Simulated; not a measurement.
# YRbSe2, r2SCAN: a self-consistent calculation at fixed positions

Program: an electronic-structure code (development build), plane waves with its own PAW datasets. The cell is a known structure type with other elements put in, at an estimated volume, with no exact symmetry. It was generated, and needn't be a real material.

## Input

Lengths are in Å, energies in eV and positions fractional. Keys for the starting density, mixing and convergence are left out.

```yaml
crystal:
  lattice:
    - [4.12317584, 0.04962504, -0.01172625]
    - [-2.01861141, 3.66938408, -0.03752541]
    - [-2.06932345, 1.11232969, 7.89233794]
  atoms:
    - { symbol: "Y", position: [0.506118, 0.501204, 0.49662] }
    - { symbol: Rb, position: [0.984412, 0.979114, 0.987553] }
    - { symbol: Se, position: [0.2251, 0.732227, 0.692181] }
    - { symbol: Se, position: [0.77854, 0.246467, 0.306368] }
kpoints:
  mp_grid: { grid: [5, 5, 3], shift: [0.0, 0.5, 0.5] }
magnetization:
  spin_polarized: false
scf:
  occupations: { method: fermi_dirac }
  lower_state_search: "off"
hamiltonian:
  pseudopotentials: { kind: paw }
  xc: r2scan
basis:
  ecutwfc: 500
```

## Result

- Free energy: -18101.9855 eV per cell, -4525.4964 eV per atom (its zero depends on the PAW datasets)
- Energy extrapolated to zero smearing: -18101.9855 eV per cell
- Valence electrons: 52
- k-points at the start of the run: 38
- Spin: not polarised

Electrons near each atom are the smooth valence density's integral over a sphere (radii in Å: Y 1.40, Rb 1.40, Se 1.40). The spheres may overlap, only waves up to 11 Å⁻¹ are summed, and the values aren't ionic charges.

| Atom | Electrons |
|---|---|
| Y 1 | 8.78 |
| Rb 2 | 7.47 |
| Se 3 | 15.20 |
| Se 4 | 15.19 |

Long-wave Fourier components of the smooth valence density, as its integral over the cell times exp(-iG·r), in electrons:

| h k l | d, Å | Re | Im |
|---|---|---|---|
| 0 0 1 | 7.899 | -12.4 | 0.36 |
| 0 0 2 | 3.950 | -7.13 | 0.97 |
| 0 1 0 | 3.662 | -2.27 | 0.66 |
| 1 0 0 | 3.585 | 2.98 | 0.69 |
| 1 -1 -1 | 3.521 | 4.55 | -0.71 |
| 0 1 1 | 3.502 | -11.1 | -0.47 |
| 1 0 -1 | 3.492 | -12.6 | 0.11 |
| 1 -1 0 | 3.419 | -12.7 | 1.51 |
| 0 1 -1 | 3.167 | 31.6 | 1.44 |
| 1 0 1 | 3.077 | 28.9 | 0.52 |
| 1 -1 -2 | 3.045 | 27.7 | -2.78 |
| 1 0 -2 | 2.908 | 10.2 | -0.05 |
| 0 1 2 | 2.880 | 13.5 | 2.07 |
| 1 -1 1 | 2.858 | 8.76 | -0.51 |

This state isn't known to be the ground state.
